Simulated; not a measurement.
# Ba2Y2Ag2Te6, r2SCAN: a self-consistent calculation at fixed positions

Program: an electronic-structure code (development build), plane waves with its own PAW datasets. The cell is strained, with displaced atoms. It was generated, and needn't be a real material.

## Input

Lengths are in Å, energies in eV and positions fractional. Keys for the starting density, mixing and convergence are left out.

```yaml
crystal:
  lattice:
    - [4.541895, -0.014673, -0.034792]
    - [2.29529, -7.527238, 0.006429]
    - [0.088088, 0.03636, -11.501111]
  atoms:
    - { symbol: Ba, position: [0.785395, 0.469709, 0.763489] }
    - { symbol: Ba, position: [0.234144, 0.504404, 0.241696] }
    - { symbol: "Y", position: [0.077031, 0.013273, 0.990441] }
    - { symbol: "Y", position: [0.079089, 0.967223, 0.496339] }
    - { symbol: Ag, position: [0.445959, 0.071335, 0.75455] }
    - { symbol: Ag, position: [0.509468, 0.924501, 0.242609] }
    - { symbol: Te, position: [0.400738, 0.272965, 0.966074] }
    - { symbol: Te, position: [0.671309, 0.713473, 0.455516] }
    - { symbol: Te, position: [0.692514, 0.70978, 0.059899] }
    - { symbol: Te, position: [0.311787, 0.299644, 0.552091] }
    - { symbol: Te, position: [0.015262, 0.856106, 0.748051] }
    - { symbol: Te, position: [0.894748, 0.167084, 0.241149] }
kpoints:
  mp_grid: { grid: [4, 3, 2], shift: [0.0, 0.5, 0.0] }
magnetization:
  spin_polarized: false
scf:
  occupations: { method: fermi_dirac, width: 0.0122 }
  lower_state_search: "off"
hamiltonian:
  pseudopotentials: { kind: paw }
  xc: r2scan
basis:
  ecutwfc: 500
```

## Result

- Free energy: -76841.9282 eV per cell, -6403.4940 eV per atom (its zero depends on the PAW datasets)
- Energy extrapolated to zero smearing: -76841.9282 eV per cell
- Valence electrons: 176
- k-points at the start of the run: 14
- Spin: not polarised

Electrons near each atom are the smooth valence density's integral over a sphere (radii in Å: Ba 1.40, Y 1.40, Ag 1.40, Te 1.40). The spheres may overlap, only waves up to 11 Å⁻¹ are summed, and the values aren't ionic charges.

| Atom | Electrons |
|---|---|
| Ba 1 | 7.32 |
| Ba 2 | 7.34 |
| Y 3 | 8.74 |
| Y 4 | 8.71 |
| Ag 5 | 18.10 |
| Ag 6 | 18.07 |
| Te 7 | 14.26 |
| Te 8 | 14.23 |
| Te 9 | 14.23 |
| Te 10 | 14.16 |
| Te 11 | 14.27 |
| Te 12 | 14.22 |

Long-wave Fourier components of the smooth valence density, as its integral over the cell times exp(-iG·r), in electrons:

| h k l | d, Å | Re | Im |
|---|---|---|---|
| 0 0 1 | 11.500 | 3.24 | -1.33 |
| 0 1 0 | 7.520 | 36.9 | -0.97 |
| 0 1 -1 | 6.312 | -7.30 | -7.39 |
| 0 1 1 | 6.275 | 12.3 | -1.87 |
| 0 0 2 | 5.750 | -12.8 | -5.44 |
| 0 1 -2 | 4.582 | -25.1 | -0.83 |
| 0 1 2 | 4.554 | -25.2 | 2.66 |
| 1 1 0 | 4.355 | -31.5 | -2.80 |
| 1 0 0 | 4.340 | -18.4 | -1.15 |
| 1 1 1 | 4.091 | -18.1 | 0.14 |
| 1 0 1 | 4.082 | 11.9 | 8.19 |
| 1 1 -1 | 4.056 | 20.8 | 3.35 |
| 1 0 -1 | 4.038 | -20.1 | 0.71 |
| 0 0 3 | 3.833 | -6.78 | -1.83 |

This state isn't known to be the ground state.
